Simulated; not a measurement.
# Cr4As4, PBEsol with spin-orbit coupling: a self-consistent calculation at fixed positions

Program: an electronic-structure code (development build), plane waves with its own PAW datasets. The cell is a known structure type with other elements put in, at an estimated volume. It was generated, and needn't be a real material.

## Input

Lengths are in Å, energies in eV and positions fractional. Keys for the starting density, mixing and convergence are left out.

```yaml
crystal:
  lattice:
    - [5.364083, 0.0, 0.0]
    - [0.0, 5.954511, 0.0]
    - [0.0, 0.0, 3.540029]
  atoms:
    - { symbol: Cr, position: [0.002, 0.2003, 0.25], spin: 3, spin_axis: [0.54515, 0.00795, 0.8383] }
    - { symbol: Cr, position: [0.998, 0.7997, 0.75], spin: 3, spin_axis: [-0.61343, 0.30026, 0.73044] }
    - { symbol: Cr, position: [0.498, 0.7003, 0.75], spin: 3, spin_axis: [0.66667, 0.37757, 0.64264] }
    - { symbol: Cr, position: [0.502, 0.2997, 0.25], spin: 3, spin_axis: [0.91295, 0.16595, -0.3728] }
    - { symbol: As, position: [0.1996, 0.5867, 0.2506] }
    - { symbol: As, position: [0.8004, 0.4133, 0.7506] }
    - { symbol: As, position: [0.3004, 0.0867, 0.7506] }
    - { symbol: As, position: [0.6996, 0.9133, 0.2506] }
kpoints:
  mp_grid: { grid: [4, 3, 5], shift: [0.5, 0.0, 0.0] }
magnetization:
  noncollinear: true
  spin_orbit: true
scf:
  occupations: { method: fermi_dirac }
hamiltonian:
  pseudopotentials: { kind: paw_fr }
  xc: pbesol
basis:
  ecutwfc: 420
```

## Result

- Free energy: -32651.4118 eV per cell, -4081.4265 eV per atom (its zero depends on the PAW datasets)
- Energy extrapolated to zero smearing: -32651.3412 eV per cell
- Valence electrons: 116
- k-points at the start of the run: 60
- Spin: spinor wavefunctions
- Total spin moment of the cell: about (0.0, 0.0, 0.0) μB

Electrons near each atom are the smooth valence density's integral over a sphere (radii in Å: Cr 1.40, As 1.40). The spheres may overlap, only waves up to 11 Å⁻¹ are summed, and the values aren't ionic charges. The spin moments are the program's own, under a smooth weight round each atom that overlaps its neighbours', so an atom can show some of a neighbour's spin and they needn't add up to the total.

| Atom | Electrons | Spin moment (x, y, z), μB |
|---|---|---|
| Cr 1 | 13.82 | 0.89, -1.30, 0.00 |
| Cr 2 | 13.82 | -0.89, 1.31, 0.01 |
| Cr 3 | 13.82 | 0.48, -1.50, 0.01 |
| Cr 4 | 13.82 | -0.48, 1.51, -0.01 |
| As 5 | 14.54 | -0.01, 0.01, 0.00 |
| As 6 | 14.54 | 0.01, -0.01, 0.00 |
| As 7 | 14.54 | -0.01, 0.01, 0.00 |
| As 8 | 14.54 | 0.01, -0.01, 0.00 |

Long-wave Fourier components of the smooth valence density, as the integral over the cell of the density times exp(-iG·r), in electrons:

| h k l | d, Å | Re | Im |
|---|---|---|---|
| 1 1 0 | 3.985 | 1.02 | 0.00 |
| 1 -1 0 | 3.985 | 1.02 | 0.00 |
| 0 1 1 | 3.043 | -15.1 | -0.08 |
| 0 1 -1 | 3.043 | 15.1 | -0.08 |
| 0 2 0 | 2.977 | -11.9 | 0.00 |
| 2 0 0 | 2.682 | 4.57 | 0.00 |
| 1 1 1 | 2.647 | 29.8 | -0.11 |
| 1 1 -1 | 2.647 | -29.8 | -0.11 |
| 1 -1 1 | 2.647 | 29.8 | -0.11 |
| 1 -1 -1 | 2.647 | -29.8 | -0.11 |
| 1 2 0 | 2.603 | -30.8 | 0.00 |
| 1 -2 0 | 2.603 | 30.8 | 0.00 |
| 2 1 0 | 2.445 | 9.89 | 0.00 |
| 2 -1 0 | 2.445 | -9.89 | 0.00 |

This state isn't known to be the ground state.
